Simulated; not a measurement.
# K2TeBr6, r2SCAN: a self-consistent calculation at fixed positions

Program: an electronic-structure code (development build), plane waves with its own PAW datasets. The cell matches entry 2107058 of the Crystallography Open Database, at 1.013 times its volume per atom.

## Input

Lengths are in Å, energies in eV and positions fractional. Keys for the starting density, mixing and convergence are left out.

```yaml
crystal:
  lattice:
    - [0.0, 5.395729, 5.395729]
    - [5.395729, 0.0, 5.395729]
    - [5.395729, 5.395729, 0.0]
  atoms:
    - { symbol: K, position: [0.25, 0.25, 0.25] }
    - { symbol: K, position: [0.75, 0.75, 0.75] }
    - { symbol: Te, position: [0.0, 0.0, 0.0] }
    - { symbol: Br, position: [0.7532, 0.2468, 0.2468] }
    - { symbol: Br, position: [0.2468, 0.7532, 0.2468] }
    - { symbol: Br, position: [0.2468, 0.7532, 0.7532] }
    - { symbol: Br, position: [0.7532, 0.2468, 0.7532] }
    - { symbol: Br, position: [0.2468, 0.2468, 0.7532] }
    - { symbol: Br, position: [0.7532, 0.7532, 0.2468] }
kpoints:
  mp_grid: { grid: [3, 3, 3], shift: [0.0, 0.0, 0.0] }
magnetization:
  spin_polarized: false
scf:
  occupations: { method: cold, width: 0.0448 }
  lower_state_search: "off"
hamiltonian:
  pseudopotentials: { kind: paw }
  xc: r2scan
basis:
  ecutwfc: 500
```

## Result

- Free energy: -26847.1069 eV per cell, -2983.0119 eV per atom (its zero depends on the PAW datasets)
- Energy extrapolated to zero smearing: -26847.1069 eV per cell
- Valence electrons: 76
- k-points at the start of the run: 4
- Spin: not polarised

Electrons near each atom are the smooth valence density's integral over a sphere (radii in Å: K 1.40, Te 1.40, Br 1.40). The spheres may overlap, only waves up to 11 Å⁻¹ are summed, and the values aren't ionic charges.

| Atom | Electrons |
|---|---|
| K 1 | 7.77 |
| K 2 | 7.77 |
| Te 3 | 13.88 |
| Br 4 | 6.08 |
| Br 5 | 6.08 |
| Br 6 | 6.08 |
| Br 7 | 6.08 |
| Br 8 | 6.08 |
| Br 9 | 6.08 |

Long-wave Fourier components of the smooth valence density, as its integral over the cell times exp(-iG·r), in electrons:

| h k l | d, Å | Re | Im |
|---|---|---|---|
| 0 0 1 | 6.231 | 14.3 | 0.00 |
| 0 1 0 | 6.231 | 14.3 | 0.00 |
| 1 0 0 | 6.231 | 14.3 | 0.00 |
| 1 1 1 | 6.231 | 14.3 | 0.00 |
| 0 1 1 | 5.396 | 9.47 | 0.00 |
| 1 0 1 | 5.396 | 9.47 | 0.00 |
| 1 1 0 | 5.396 | 9.47 | 0.00 |
| 0 1 -1 | 3.815 | 14.6 | 0.00 |
| 1 0 -1 | 3.815 | 14.6 | 0.00 |
| 1 1 2 | 3.815 | 14.6 | 0.00 |
| 1 2 1 | 3.815 | 14.6 | 0.00 |
| 1 -1 0 | 3.815 | 14.6 | 0.00 |
| 2 1 1 | 3.815 | 14.6 | 0.00 |
| 0 1 2 | 3.254 | 9.69 | 0.00 |

This state isn't known to be the ground state.
